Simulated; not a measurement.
# Au2Gd2, PBE: a self-consistent calculation at fixed positions

Program: an electronic-structure code (development build), plane waves with its own PAW datasets. The cell matches entry 2310076 of the Crystallography Open Database, at 1.009 times its volume per atom.

## Input

Lengths are in Å, energies in eV and positions fractional. Keys for the starting density, mixing and convergence are left out.

```yaml
crystal:
  lattice:
    - [3.61178693, 0.0, 0.0]
    - [0.0, 7.22357386, 0.0]
    - [0.0, 0.0, 3.61178693]
  atoms:
    - { symbol: Au, position: [0.0, 0.0, 0.0] }
    - { symbol: Au, position: [0.0, 0.5, 0.0] }
    - { symbol: Gd, position: [0.5, 0.25, 0.5] }
    - { symbol: Gd, position: [0.5, 0.75, 0.5] }
kpoints:
  mp_grid: { grid: [5, 3, 5], shift: [0.5, 0.5, 0.5] }
magnetization:
  spin_polarized: true
scf:
  occupations: { method: fermi_dirac }
hamiltonian:
  pseudopotentials: { kind: paw }
  xc: pbe
basis:
  ecutwfc: 420
```

## Result

- Free energy: -44966.4594 eV per cell, -11241.6149 eV per atom (its zero depends on the PAW datasets)
- Energy extrapolated to zero smearing: -44966.3783 eV per cell
- Valence electrons: 74
- k-points at the start of the run: 12
- Spin: collinear
- Total spin moment of the cell: about 14.3 μB

Electrons near each atom are the smooth valence density's integral over a sphere (radii in Å: Au 1.40, Gd 1.40). The spheres may overlap, only waves up to 11 Å⁻¹ are summed, and the values aren't ionic charges. The spin moments are the program's own, from other spheres that don't overlap.

| Atom | Electrons | Spin moment, μB |
|---|---|---|
| Au 1 | 17.88 | 0.02 |
| Au 2 | 17.88 | 0.02 |
| Gd 3 | 15.73 | 6.97 |
| Gd 4 | 15.73 | 6.97 |

Long-wave Fourier components of the smooth valence density, as its integral over the cell times exp(-iG·r), in electrons:

| h k l | d, Å | Re | Im |
|---|---|---|---|
| 0 0 1 | 3.612 | 3.11 | 0.00 |
| 0 2 0 | 3.612 | 3.12 | 0.00 |
| 1 0 0 | 3.612 | 3.11 | 0.00 |
| 0 2 1 | 2.554 | 37.6 | 0.00 |
| 0 2 -1 | 2.554 | 37.6 | 0.00 |
| 1 0 1 | 2.554 | 37.6 | 0.00 |
| 1 0 -1 | 2.554 | 37.6 | 0.00 |
| 1 2 0 | 2.554 | 37.6 | 0.00 |
| 1 -2 0 | 2.554 | 37.6 | 0.00 |
| 1 2 1 | 2.085 | 0.86 | 0.00 |
| 1 2 -1 | 2.085 | 0.86 | 0.00 |
| 1 -2 1 | 2.085 | 0.86 | 0.00 |
| 1 -2 -1 | 2.085 | 0.86 | 0.00 |
| 0 0 2 | 1.806 | 22.5 | 0.00 |

This state isn't known to be the ground state.
